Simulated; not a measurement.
# Mo4Li4S8, r2SCAN: a self-consistent calculation at fixed positions

Program: an electronic-structure code (development build), plane waves with its own PAW datasets. The cell matches entry 1531962 of the Crystallography Open Database, at 0.968 times its volume per atom.

## Input

Lengths are in Å, energies in eV and positions fractional. Keys for the starting density, mixing and convergence are left out.

```yaml
crystal:
  lattice:
    - [6.88684372, 0.0, 0.0]
    - [-3.16380394, 5.46663867, 0.0]
    - [0.10033052, 0.23256821, 6.17644942]
  atoms:
    - { symbol: Mo, position: [0.506, 0.7342, 0.5138] }
    - { symbol: Mo, position: [0.494, 0.2658, 0.4862] }
    - { symbol: Li, position: [0.03, 0.7481, 0.013] }
    - { symbol: Li, position: [0.97, 0.2519, 0.987] }
    - { symbol: Mo, position: [0.9187, 0.7251, 0.4977] }
    - { symbol: Mo, position: [0.0813, 0.2749, 0.5023] }
    - { symbol: S, position: [0.1033, 0.5369, 0.7569] }
    - { symbol: S, position: [0.8967, 0.4631, 0.2431] }
    - { symbol: S, position: [0.6638, 0.5628, 0.7863] }
    - { symbol: S, position: [0.3362, 0.4372, 0.2137] }
    - { symbol: S, position: [0.1349, 0.0158, 0.771] }
    - { symbol: S, position: [0.8651, 0.9842, 0.229] }
    - { symbol: S, position: [0.6979, 0.0736, 0.7441] }
    - { symbol: S, position: [0.3021, 0.9264, 0.2559] }
    - { symbol: Li, position: [0.537, 0.7356, 0.009] }
    - { symbol: Li, position: [0.463, 0.2644, 0.991] }
kpoints:
  mp_grid: { grid: [3, 4, 3], shift: [0.5, 0.0, 0.0] }
magnetization:
  spin_polarized: false
scf:
  occupations: { method: fermi_dirac }
  lower_state_search: "off"
hamiltonian:
  pseudopotentials: { kind: paw }
  xc: r2scan
basis:
  ecutwfc: 500
```

## Result

- Free energy: -27948.8199 eV per cell, -1746.8012 eV per atom (its zero depends on the PAW datasets)
- Energy extrapolated to zero smearing: -27948.7977 eV per cell
- Valence electrons: 116
- k-points at the start of the run: 19
- Spin: not polarised

Electrons near each atom are the smooth valence density's integral over a sphere (radii in Å: Mo 1.40, Li 1.40, S 1.32). The spheres may overlap, only waves up to 11 Å⁻¹ are summed, and the values aren't ionic charges.

| Atom | Electrons |
|---|---|
| Mo 1 | 12.55 |
| Mo 2 | 12.55 |
| Li 3 | 3.90 |
| Li 4 | 3.90 |
| Mo 5 | 12.90 |
| Mo 6 | 12.90 |
| S 7 | 5.62 |
| S 8 | 5.62 |
| S 9 | 5.69 |
| S 10 | 5.69 |
| S 11 | 5.56 |
| S 12 | 5.56 |
| S 13 | 5.50 |
| S 14 | 5.50 |
| Li 15 | 3.44 |
| Li 16 | 3.44 |

Long-wave Fourier components of the smooth valence density, as the integral over the cell of the density times exp(-iG·r), in electrons:

| h k l | d, Å | Re | Im |
|---|---|---|---|
| 0 0 1 | 6.176 | -33.8 | 0.00 |
| 1 0 0 | 5.957 | 3.11 | 0.00 |
| 1 -1 0 | 5.692 | 11.0 | 0.00 |
| 0 1 0 | 5.463 | -6.42 | 0.00 |
| 1 0 1 | 4.360 | -0.68 | 0.00 |
| 1 0 -1 | 4.219 | 6.07 | 0.00 |
| 1 -1 -1 | 4.202 | -6.19 | 0.00 |
| 0 1 1 | 4.170 | 2.27 | 0.00 |
| 1 -1 1 | 4.170 | -8.31 | 0.00 |
| 0 1 -1 | 4.018 | 4.69 | 0.00 |
| 2 -1 0 | 3.439 | 0.98 | 0.00 |
| 1 1 0 | 3.288 | -7.80 | 0.00 |
| 1 -2 0 | 3.153 | -1.31 | 0.00 |
| 0 0 2 | 3.088 | 17.4 | 0.00 |

This state isn't known to be the ground state.
